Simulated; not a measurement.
# O8Ag2La2Mg2, r2SCAN: a self-consistent calculation at fixed positions

Program: an electronic-structure code (development build), plane waves with its own PAW datasets. The cell is a known structure type with other elements put in, then strained and with its atoms displaced. It was generated, and needn't be a real material.

## Input

Lengths are in Å, energies in eV and positions fractional. Keys for the starting density, mixing and convergence are left out.

```yaml
crystal:
  lattice:
    - [3.629895, -0.02827, -0.016849]
    - [-0.02827, 3.843617, 0.001504]
    - [-0.059692, 0.005327, 12.936051]
  atoms:
    - { symbol: O, position: [0.978579, 0.963651, 0.250956] }
    - { symbol: O, position: [0.515438, 0.522621, 0.252456] }
    - { symbol: O, position: [0.522084, 0.548446, 0.752366] }
    - { symbol: O, position: [0.020661, 0.975554, 0.753469] }
    - { symbol: Ag, position: [0.024152, 0.453182, 0.584181] }
    - { symbol: Ag, position: [0.488726, 0.013826, 0.42801] }
    - { symbol: La, position: [0.040918, 0.463857, 0.902762] }
    - { symbol: La, position: [0.52671, 0.987855, 0.096002] }
    - { symbol: Mg, position: [0.016833, 0.491914, 0.27162] }
    - { symbol: Mg, position: [0.497457, 0.952652, 0.718063] }
    - { symbol: O, position: [0.008983, 0.510303, 0.077041] }
    - { symbol: O, position: [0.582544, 0.984816, 0.9199] }
    - { symbol: O, position: [0.034587, 0.495282, 0.39523] }
    - { symbol: O, position: [0.497888, 0.001493, 0.59306] }
kpoints:
  mp_grid: { grid: [5, 5, 2], shift: [0.5, 0.5, 0.0] }
magnetization:
  spin_polarized: false
scf:
  occupations: { method: fermi_dirac }
  lower_state_search: "off"
hamiltonian:
  pseudopotentials: { kind: paw }
  xc: r2scan
basis:
  ecutwfc: 500
```

## Result

- Free energy: -36137.7723 eV per cell, -2581.2695 eV per atom (its zero depends on the PAW datasets)
- Energy extrapolated to zero smearing: -36137.5755 eV per cell
- Valence electrons: 128
- k-points at the start of the run: 26
- Spin: not polarised

Electrons near each atom are the smooth valence density's integral over a sphere (radii in Å: O 0.95, Ag 1.40, La 1.40, Mg 1.40). The spheres may overlap, only waves up to 11 Å⁻¹ are summed, and the values aren't ionic charges.

| Atom | Electrons |
|---|---|
| O 1 | 5.60 |
| O 2 | 5.63 |
| O 3 | 5.67 |
| O 4 | 5.63 |
| Ag 5 | 17.72 |
| Ag 6 | 17.75 |
| La 7 | 8.24 |
| La 8 | 8.23 |
| Mg 9 | 11.93 |
| Mg 10 | 12.28 |
| O 11 | 5.70 |
| O 12 | 5.69 |
| O 13 | 5.59 |
| O 14 | 5.65 |

Long-wave Fourier components of the smooth valence density, as its integral over the cell times exp(-iG·r), in electrons:

| h k l | d, Å | Re | Im |
|---|---|---|---|
| 0 0 1 | 12.936 | -18.2 | 0.96 |
| 0 0 2 | 6.468 | -5.12 | -1.44 |
| 0 0 3 | 4.312 | 5.44 | 1.48 |
| 0 1 0 | 3.843 | 0.40 | 0.43 |
| 0 1 1 | 3.685 | -2.17 | 11.3 |
| 0 1 -1 | 3.683 | -0.73 | -2.22 |
| 1 0 0 | 3.630 | 0.29 | -2.23 |
| 1 0 -1 | 3.503 | 1.62 | 11.7 |
| 1 0 1 | 3.486 | 2.30 | -1.15 |
| 0 1 2 | 3.305 | 2.77 | -0.78 |
| 0 1 -2 | 3.303 | 3.43 | -15.4 |
| 0 0 4 | 3.234 | 2.40 | 0.61 |
| 1 0 -2 | 3.178 | -1.83 | 6.24 |
| 1 0 2 | 3.153 | -2.62 | -8.41 |

This state isn't known to be the ground state.
